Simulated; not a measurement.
# Cu2As2O7, r2SCAN: a self-consistent calculation at fixed positions

Program: an electronic-structure code (development build), plane waves with its own PAW datasets. The cell is strained, with displaced atoms. It was generated, and needn't be a real material.

## Input

Lengths are in Å, energies in eV and positions fractional. Keys for the starting density, mixing and convergence are left out.

```yaml
crystal:
  lattice:
    - [3.515355, 4.152984, -0.021035]
    - [3.469448, -4.113615, -0.01052]
    - [1.674241, 0.015124, -4.529954]
  atoms:
    - { symbol: Cu, position: [0.309555, 0.678381, 0.492996] }
    - { symbol: Cu, position: [0.682686, 0.309846, 0.515389] }
    - { symbol: As, position: [0.216908, 0.215171, 0.103113] }
    - { symbol: As, position: [0.789505, 0.801826, 0.908823] }
    - { symbol: O, position: [0.992969, 0.997011, 0.008053] }
    - { symbol: O, position: [0.391939, 0.382278, 0.775746] }
    - { symbol: O, position: [0.602983, 0.609046, 0.228553] }
    - { symbol: O, position: [0.385061, 0.057288, 0.297279] }
    - { symbol: O, position: [0.944822, 0.600191, 0.710807] }
    - { symbol: O, position: [0.604177, 0.939741, 0.694067] }
    - { symbol: O, position: [0.061608, 0.383679, 0.307098] }
kpoints:
  mp_grid: { grid: [4, 4, 4], shift: [0.0, 0.5, 0.0] }
magnetization:
  spin_polarized: false
scf:
  occupations: { method: methfessel_paxton, width: 0.0209 }
  lower_state_search: "off"
hamiltonian:
  pseudopotentials: { kind: paw }
  xc: r2scan
total_charge: -2
basis:
  ecutwfc: 500
```

## Result

- Free energy: -26945.9905 eV per cell, -2449.6355 eV per atom (its zero depends on the PAW datasets)
- Energy extrapolated to zero smearing: -26945.9905 eV per cell
- Valence electrons: 112
- k-points at the start of the run: 32
- Spin: not polarised

Electrons near each atom are the smooth valence density's integral over a sphere (radii in Å: Cu 1.40, As 1.40, O 0.95). The spheres may overlap, only waves up to 11 Å⁻¹ are summed, and the values aren't ionic charges.

| Atom | Electrons |
|---|---|
| Cu 1 | 19.16 |
| Cu 2 | 19.16 |
| As 3 | 17.21 |
| As 4 | 16.90 |
| O 5 | 6.06 |
| O 6 | 5.99 |
| O 7 | 5.96 |
| O 8 | 5.88 |
| O 9 | 5.76 |
| O 10 | 5.80 |
| O 11 | 5.87 |

Long-wave Fourier components of the smooth valence density, as its integral over the cell times exp(-iG·r), in electrons:

| h k l | d, Å | Re | Im |
|---|---|---|---|
| 1 0 0 | 5.153 | -9.14 | -0.81 |
| 0 1 0 | 5.105 | -8.26 | -1.31 |
| 0 0 1 | 4.522 | -13.4 | -0.04 |
| 1 -1 0 | 4.133 | 5.77 | 1.28 |
| 1 0 1 | 3.994 | 2.03 | 0.72 |
| 0 1 1 | 3.963 | 7.66 | 0.53 |
| 1 1 0 | 3.270 | 0.65 | 2.90 |
| 1 1 1 | 3.245 | -54.6 | 1.00 |
| 1 -1 1 | 3.055 | 46.5 | -2.51 |
| 1 -1 -1 | 3.047 | 43.5 | 1.83 |
| 1 0 -1 | 3.010 | 33.9 | 1.23 |
| 0 1 -1 | 3.003 | 30.4 | 1.21 |
| 2 0 0 | 2.577 | -21.6 | 0.01 |
| 2 0 1 | 2.567 | -0.28 | 3.17 |

This state isn't known to be the ground state.
